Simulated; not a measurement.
# Li2Ta2O6, r2SCAN: a self-consistent calculation at fixed positions

Program: an electronic-structure code (development build), plane waves with its own PAW datasets. The cell is strained, with displaced atoms. It was generated, and needn't be a real material.

## Input

Lengths are in Å, energies in eV and positions fractional. Keys for the starting density, mixing and convergence are left out.

```yaml
crystal:
  lattice:
    - [5.20364, 0.092514, 0.034927]
    - [-2.5217, 4.468276, -0.111554]
    - [-0.02228, -3.10653, 4.666433]
  atoms:
    - { symbol: Li, position: [0.299811, 0.589556, 0.88255] }
    - { symbol: Li, position: [0.795208, 0.577892, 0.367794] }
    - { symbol: Ta, position: [0.00695, 0.008898, 0.00655] }
    - { symbol: Ta, position: [0.493106, 0.994074, 0.496671] }
    - { symbol: O, position: [0.129109, 0.496124, 0.229512] }
    - { symbol: O, position: [0.73885, 0.854746, 0.222854] }
    - { symbol: O, position: [0.36764, 0.096177, 0.225466] }
    - { symbol: O, position: [0.236025, 0.106044, 0.731874] }
    - { symbol: O, position: [0.860259, 0.488265, 0.72596] }
    - { symbol: O, position: [0.625351, 0.856239, 0.721193] }
kpoints:
  mp_grid: { grid: [4, 5, 4], shift: [0.5, 0.0, 0.0] }
magnetization:
  spin_polarized: false
scf:
  occupations: { method: fermi_dirac }
  lower_state_search: "off"
hamiltonian:
  pseudopotentials: { kind: paw }
  xc: r2scan
basis:
  ecutwfc: 500
```

## Result

- Free energy: -23723.9210 eV per cell, -2372.3921 eV per atom (its zero depends on the PAW datasets)
- Energy extrapolated to zero smearing: -23723.9210 eV per cell
- Valence electrons: 68
- k-points at the start of the run: 40
- Spin: not polarised

Electrons near each atom are the smooth valence density's integral over a sphere (radii in Å: Li 1.40, Ta 1.40, O 0.95). The spheres may overlap, only waves up to 11 Å⁻¹ are summed, and the values aren't ionic charges.

| Atom | Electrons |
|---|---|
| Li 1 | 3.16 |
| Li 2 | 3.14 |
| Ta 3 | 11.77 |
| Ta 4 | 11.77 |
| O 5 | 5.89 |
| O 6 | 5.79 |
| O 7 | 5.83 |
| O 8 | 5.81 |
| O 9 | 5.83 |
| O 10 | 5.79 |

Long-wave Fourier components of the smooth valence density, as the integral over the cell of the density times exp(-iG·r), in electrons:

| h k l | d, Å | Re | Im |
|---|---|---|---|
| 0 0 1 | 4.600 | 0.18 | -0.66 |
| 0 1 -1 | 4.341 | -0.37 | -0.23 |
| 1 0 0 | 4.333 | -0.26 | -0.62 |
| 1 -1 0 | 4.184 | 0.20 | -0.18 |
| 1 0 -1 | 3.829 | 17.0 | -3.04 |
| 1 -1 1 | 3.790 | 16.9 | 3.39 |
| 0 1 0 | 3.704 | 16.3 | 3.40 |
| 0 1 -2 | 2.798 | 9.19 | 3.50 |
| 1 0 1 | 2.744 | 9.01 | -3.66 |
| 1 -1 -1 | 2.681 | 9.40 | 2.75 |
| 1 1 -1 | 2.644 | 2.65 | -0.13 |
| 2 -1 0 | 2.600 | 3.43 | 0.30 |
| 1 -2 1 | 2.563 | 2.23 | 0.18 |
| 1 -1 2 | 2.379 | 0.12 | -0.18 |

This state isn't known to be the ground state.
